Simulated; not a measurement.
# Ge2Fe2Dy, PBE: a self-consistent calculation at fixed positions

Program: an electronic-structure code (development build), plane waves with its own PAW datasets. The cell is strained, with displaced atoms. It was generated, and needn't be a real material.

## Input

Lengths are in Å, energies in eV and positions fractional. Keys for the starting density, mixing and convergence are left out.

```yaml
crystal:
  lattice:
    - [0.164082, 4.064448, -0.10332]
    - [3.911193, 0.164082, 0.044998]
    - [1.978226, 2.25068, -5.231932]
  atoms:
    - { symbol: Ge, position: [0.361437, 0.367633, 0.249744] }
    - { symbol: Ge, position: [0.653793, 0.60796, 0.755965] }
    - { symbol: Fe, position: [0.763234, 0.201161, 0.504374] }
    - { symbol: Fe, position: [0.237771, 0.760651, 0.493702] }
    - { symbol: Dy, position: [0.988061, 0.952142, 0.987856] }
kpoints:
  mp_grid: { grid: [5, 5, 4], shift: [0.5, 0.0, 0.0] }
magnetization:
  spin_polarized: false
scf:
  occupations: { method: fermi_dirac }
  lower_state_search: "off"
hamiltonian:
  pseudopotentials: { kind: paw }
  xc: pbe
basis:
  ecutwfc: 420
```

## Result

- Free energy: -28154.1269 eV per cell, -5630.8254 eV per atom (its zero depends on the PAW datasets)
- Energy extrapolated to zero smearing: -28153.6633 eV per cell
- Valence electrons: 80
- k-points at the start of the run: 51
- Spin: not polarised

Electrons near each atom are the smooth valence density's integral over a sphere (radii in Å: Ge 1.40, Fe 1.40, Dy 1.40). The spheres may overlap, only waves up to 11 Å⁻¹ are summed, and the values aren't ionic charges.

| Atom | Electrons |
|---|---|
| Ge 1 | 13.42 |
| Ge 2 | 13.45 |
| Fe 3 | 15.94 |
| Fe 4 | 15.98 |
| Dy 5 | 17.91 |

Long-wave Fourier components of the smooth valence density, as its integral over the cell times exp(-iG·r), in electrons:

| h k l | d, Å | Re | Im |
|---|---|---|---|
| 0 0 1 | 5.196 | -11.3 | 1.10 |
| 1 0 1 | 3.843 | -6.03 | 3.39 |
| 1 0 0 | 3.707 | 3.40 | 1.72 |
| 0 1 0 | 3.683 | 2.86 | 3.66 |
| 0 1 1 | 3.621 | -5.47 | 3.91 |
| 1 1 1 | 2.934 | 7.77 | 2.89 |
| 1 0 2 | 2.704 | 25.0 | 1.79 |
| 1 -1 0 | 2.700 | 8.61 | -2.30 |
| 0 1 -1 | 2.624 | 18.4 | 3.14 |
| 0 0 2 | 2.598 | 14.1 | 2.61 |
| 1 1 2 | 2.576 | 32.8 | 8.32 |
| 1 0 -1 | 2.566 | 23.9 | -0.42 |
| 0 1 2 | 2.557 | 24.8 | 5.71 |
| 1 1 0 | 2.534 | 28.7 | 6.40 |

This state isn't known to be the ground state.
